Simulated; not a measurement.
# Ga3Ni2Y2, PBE +U with spin-orbit coupling: a self-consistent calculation at fixed positions

Program: an electronic-structure code (development build), plane waves with its own PAW datasets. The cell is a crystal's, with a point defect. It was generated, and needn't be a real material.

## Input

Lengths are in Å, energies in eV and positions fractional. Keys for the starting density, mixing and convergence are left out.

```yaml
crystal:
  lattice:
    - [4.198999, 0.027197, 0.00472]
    - [2.066416, -4.96924, -0.036472]
    - [-0.007563, -0.051158, -6.643628]
  atoms:
    - { symbol: Ga, position: [0.239959, 0.321301, 0.969859] }
    - { symbol: Ga, position: [0.675616, 0.668749, 0.450015] }
    - { symbol: Ga, position: [0.38014, 0.26526, 0.599817] }
    - { symbol: Ni, position: [0.796864, 0.381049, 0.694852], spin: 2, spin_axis: [-0.00114, -0.0077, -0.99997] }
    - { symbol: Ni, position: [0.148731, 0.591281, 0.226489], spin: 2, spin_axis: [-0.00114, -0.0077, -0.99997] }
    - { symbol: "Y", position: [0.019137, 0.820366, 0.719865] }
    - { symbol: "Y", position: [0.974326, 0.134671, 0.26583] }
kpoints:
  mp_grid: { grid: [5, 4, 3], shift: [0.5, 0.5, 0.0] }
magnetization:
  noncollinear: true
  spin_orbit: true
scf:
  occupations: { method: fermi_dirac }
hamiltonian:
  pseudopotentials: { kind: paw_fr }
  xc: pbe
  hubbard:
    projectors: all-electron-ortho-atomic
    sites: [{ species: Ni, l: d, u_eff: 1.76 }]
basis:
  ecutwfc: 420
```

## Result

- Free energy: -30727.4808 eV per cell, -4389.6401 eV per atom (its zero depends on the PAW datasets)
- Energy extrapolated to zero smearing: -30727.4037 eV per cell
- Valence electrons: 97
- k-points at the start of the run: 60
- Spin: spinor wavefunctions, with every site's spin moment under 0.01 μB

Electrons near each atom are the smooth valence density's integral over a sphere (radii in Å: Ga 1.40, Ni 1.38, Y 1.40). The spheres may overlap, only waves up to 11 Å⁻¹ are summed, and the values aren't ionic charges.

| Atom | Electrons |
|---|---|
| Ga 1 | 12.31 |
| Ga 2 | 12.40 |
| Ga 3 | 12.44 |
| Ni 4 | 18.13 |
| Ni 5 | 17.69 |
| Y 6 | 8.94 |
| Y 7 | 8.90 |

Eigenvalues of the Hubbard occupation matrices (spin and orbital together):

- Ni 4 3d: 0.87 0.87 0.89 0.89 0.89 0.89 0.91 0.91 0.92 0.92
- Ni 5 3d: 0.87 0.87 0.89 0.89 0.90 0.90 0.91 0.91 0.93 0.93

Long-wave Fourier components of the smooth valence density, as its integral over the cell times exp(-iG·r), in electrons:

| h k l | d, Å | Re | Im |
|---|---|---|---|
| 0 0 1 | 6.643 | -15.1 | 4.60 |
| 0 1 0 | 4.982 | -28.1 | -12.4 |
| 0 1 1 | 4.016 | 19.4 | -4.74 |
| 0 1 -1 | 3.956 | -15.3 | -5.97 |
| 1 0 0 | 3.888 | 15.3 | -5.45 |
| 1 1 0 | 3.851 | -7.14 | 6.33 |
| 1 0 -1 | 3.367 | 22.9 | -11.5 |
| 1 0 1 | 3.344 | -5.91 | -25.8 |
| 1 1 1 | 3.338 | 7.87 | 12.8 |
| 1 1 -1 | 3.326 | -12.4 | 8.81 |
| 0 0 2 | 3.321 | -16.1 | -14.4 |
| 0 1 2 | 2.784 | -5.32 | 1.97 |
| 0 1 -2 | 2.744 | 16.9 | -10.4 |
| 1 -1 0 | 2.622 | 2.93 | -4.13 |

This state isn't known to be the ground state.
